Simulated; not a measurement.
# Ba2Al2Ge2H2, PBE: a self-consistent calculation at fixed positions

Program: an electronic-structure code (development build), plane waves with its own PAW datasets. The cell is strained, with displaced atoms. It was generated, and needn't be a real material.

## Input

Lengths are in Å, energies in eV and positions fractional. Keys for the starting density, mixing and convergence are left out.

```yaml
crystal:
  lattice:
    - [6.375859, 3.743815, -0.013611]
    - [-2.095593, 3.692384, 0.004942]
    - [-0.011137, 0.000421, 5.135996]
  atoms:
    - { symbol: Ba, position: [0.001841, 0.991847, 0.980475] }
    - { symbol: Ba, position: [0.459225, 0.466545, 0.971687] }
    - { symbol: Al, position: [0.328851, 0.982132, 0.542913] }
    - { symbol: Al, position: [0.860751, 0.54394, 0.560171] }
    - { symbol: Ge, position: [0.139622, 0.502384, 0.447775] }
    - { symbol: Ge, position: [0.64294, 0.01562, 0.45303] }
    - { symbol: H, position: [0.344071, 0.007634, 0.890037] }
    - { symbol: H, position: [0.837345, 0.527729, 0.891181] }
kpoints:
  mp_grid: { grid: [3, 4, 4], shift: [0.0, 0.0, 0.5] }
magnetization:
  spin_polarized: false
scf:
  occupations: { method: gaussian, width: 0.1905 }
  lower_state_search: "off"
hamiltonian:
  pseudopotentials: { kind: paw }
  xc: pbe
basis:
  ecutwfc: 420
```

## Result

- Free energy: -21598.2330 eV per cell, -2699.7791 eV per atom (its zero depends on the PAW datasets)
- Energy extrapolated to zero smearing: -21598.2297 eV per cell
- Valence electrons: 56
- k-points at the start of the run: 24
- Spin: not polarised

Electrons near each atom are the smooth valence density's integral over a sphere (radii in Å: Ba 1.40, Al 1.40, Ge 1.40, H 0.66). The spheres may overlap, only waves up to 11 Å⁻¹ are summed, and the values aren't ionic charges.

| Atom | Electrons |
|---|---|
| Ba 1 | 7.45 |
| Ba 2 | 7.44 |
| Al 3 | 2.27 |
| Al 4 | 2.41 |
| Ge 5 | 13.29 |
| Ge 6 | 13.02 |
| H 7 | 0.72 |
| H 8 | 0.70 |

Long-wave Fourier components of the smooth valence density, as its integral over the cell times exp(-iG·r), in electrons:

| h k l | d, Å | Re | Im |
|---|---|---|---|
| 1 0 0 | 7.393 | 0.80 | -2.17 |
| 0 0 1 | 5.136 | -12.0 | -3.22 |
| 0 1 0 | 4.245 | 0.11 | -1.20 |
| 1 0 -1 | 4.225 | -0.06 | -1.05 |
| 1 0 1 | 4.211 | -0.13 | -1.91 |
| 1 1 0 | 3.705 | -6.03 | 17.2 |
| 2 0 0 | 3.696 | 3.07 | -15.8 |
| 1 -1 0 | 3.658 | -6.96 | 12.8 |
| 0 1 1 | 3.276 | -0.19 | 0.13 |
| 0 1 -1 | 3.268 | 0.35 | -0.08 |
| 2 0 -1 | 3.006 | 17.3 | 18.3 |
| 1 1 1 | 3.005 | 22.6 | -9.92 |
| 1 1 -1 | 3.005 | 11.6 | -17.2 |
| 2 0 1 | 2.995 | 2.58 | 21.5 |

This state isn't known to be the ground state.
